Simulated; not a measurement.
# NiGa11N12, r2SCAN: a self-consistent calculation at fixed positions

Program: an electronic-structure code (development build), plane waves with its own PAW datasets. The cell is a crystal's, with a point defect. It was generated, and needn't be a real material.

## Input

Lengths are in Å, energies in eV and positions fractional. Keys for the starting density, mixing and convergence are left out.

```yaml
crystal:
  lattice:
    - [0.0, 4.49787518, 4.49787518]
    - [4.49787518, 0.0, 4.49787518]
    - [6.74681276, 6.74681276, 0.0]
  atoms:
    - { symbol: Ni, position: [0.0, 0.0, 0.0], spin: -1.0 }
    - { symbol: Ga, position: [0.0, 0.0, 0.333333333] }
    - { symbol: Ga, position: [0.0, 0.0, 0.666666667] }
    - { symbol: Ga, position: [0.0, 0.5, 0.0] }
    - { symbol: Ga, position: [0.0, 0.5, 0.333333333] }
    - { symbol: Ga, position: [0.0, 0.5, 0.666666667] }
    - { symbol: Ga, position: [0.5, 0.0, 0.0] }
    - { symbol: Ga, position: [0.5, 0.0, 0.333333333] }
    - { symbol: Ga, position: [0.5, 0.0, 0.666666667] }
    - { symbol: Ga, position: [0.5, 0.5, 0.0] }
    - { symbol: Ga, position: [0.5, 0.5, 0.333333333] }
    - { symbol: Ga, position: [0.5, 0.5, 0.666666667] }
    - { symbol: "N", position: [0.125, 0.125, 0.083333333] }
    - { symbol: "N", position: [0.125, 0.125, 0.416666667] }
    - { symbol: "N", position: [0.125, 0.125, 0.75] }
    - { symbol: "N", position: [0.125, 0.625, 0.083333333] }
    - { symbol: "N", position: [0.125, 0.625, 0.416666667] }
    - { symbol: "N", position: [0.125, 0.625, 0.75] }
    - { symbol: "N", position: [0.625, 0.125, 0.083333333] }
    - { symbol: "N", position: [0.625, 0.125, 0.416666667] }
    - { symbol: "N", position: [0.625, 0.125, 0.75] }
    - { symbol: "N", position: [0.625, 0.625, 0.083333333] }
    - { symbol: "N", position: [0.625, 0.625, 0.416666667] }
    - { symbol: "N", position: [0.625, 0.625, 0.75] }
kpoints:
  mp_grid: { grid: [4, 4, 3], shift: [0.5, 0.5, 0.0] }
magnetization:
  spin_polarized: true
scf:
  occupations: { method: fermi_dirac, width: 0.0887 }
  lower_state_search: "off"
hamiltonian:
  pseudopotentials: { kind: paw }
  xc: r2scan
basis:
  ecutwfc: 500
```

## Result

- Free energy: -52168.5733 eV per cell, -2173.6906 eV per atom (its zero depends on the PAW datasets)
- Valence electrons: 221
- Spin: collinear

Electrons near each atom are the smooth valence density's integral over a sphere (radii in Å: Ni 1.38, Ga 1.40, N 1.02). The spheres may overlap, only waves up to 11 Å⁻¹ are summed, and the values aren't ionic charges. The spin moments are the program's own, from other spheres that don't overlap.

| Atom | Electrons | Spin moment, μB |
|---|---|---|
| Ni 1 | 18.10 | -1.72 |
| Ga 2 | 12.99 | 0.00 |
| Ga 3 | 12.99 | 0.00 |
| Ga 4 | 12.99 | 0.00 |
| Ga 5 | 13.00 | 0.00 |
| Ga 6 | 13.00 | 0.00 |
| Ga 7 | 12.99 | 0.00 |
| Ga 8 | 13.00 | 0.00 |
| Ga 9 | 13.00 | 0.00 |
| Ga 10 | 12.99 | 0.00 |
| Ga 11 | 13.00 | 0.00 |
| Ga 12 | 13.00 | 0.00 |
| N 13 | 5.00 | -0.21 |
| N 14 | 5.03 | -0.05 |
| N 15 | 5.00 | -0.19 |
| N 16 | 5.00 | -0.21 |
| N 17 | 5.04 | -0.01 |
| N 18 | 5.04 | 0.00 |
| N 19 | 5.00 | -0.21 |
| N 20 | 5.04 | -0.01 |
| N 21 | 5.04 | 0.00 |
| N 22 | 5.04 | 0.00 |
| N 23 | 5.04 | 0.00 |
| N 24 | 5.04 | 0.00 |

Long-wave Fourier components of the smooth valence density, as its integral over the cell times exp(-iG·r), in electrons:

| h k l | d, Å | Re | Im |
|---|---|---|---|
| 0 0 1 | 7.790 | 4.96 | 0.01 |
| 1 1 1 | 5.509 | 4.89 | -0.01 |
| 1 0 0 | 5.194 | 4.86 | 0.02 |
| 0 1 0 | 5.194 | 4.86 | 0.02 |
| 1 0 1 | 5.194 | 4.88 | 0.00 |
| 0 1 1 | 5.194 | 4.88 | 0.00 |
| 1 1 0 | 4.498 | 4.81 | 0.00 |
| 1 1 2 | 4.498 | 4.79 | -0.02 |
| 0 0 2 | 3.895 | 4.68 | 0.03 |
| 1 0 -1 | 3.779 | 4.67 | 0.01 |
| 0 1 -1 | 3.779 | 4.67 | 0.01 |
| 0 1 2 | 3.779 | 4.69 | 0.01 |
| 1 0 2 | 3.779 | 4.69 | 0.01 |
| 1 -1 0 | 3.180 | 4.47 | 0.00 |

This state isn't known to be the ground state.
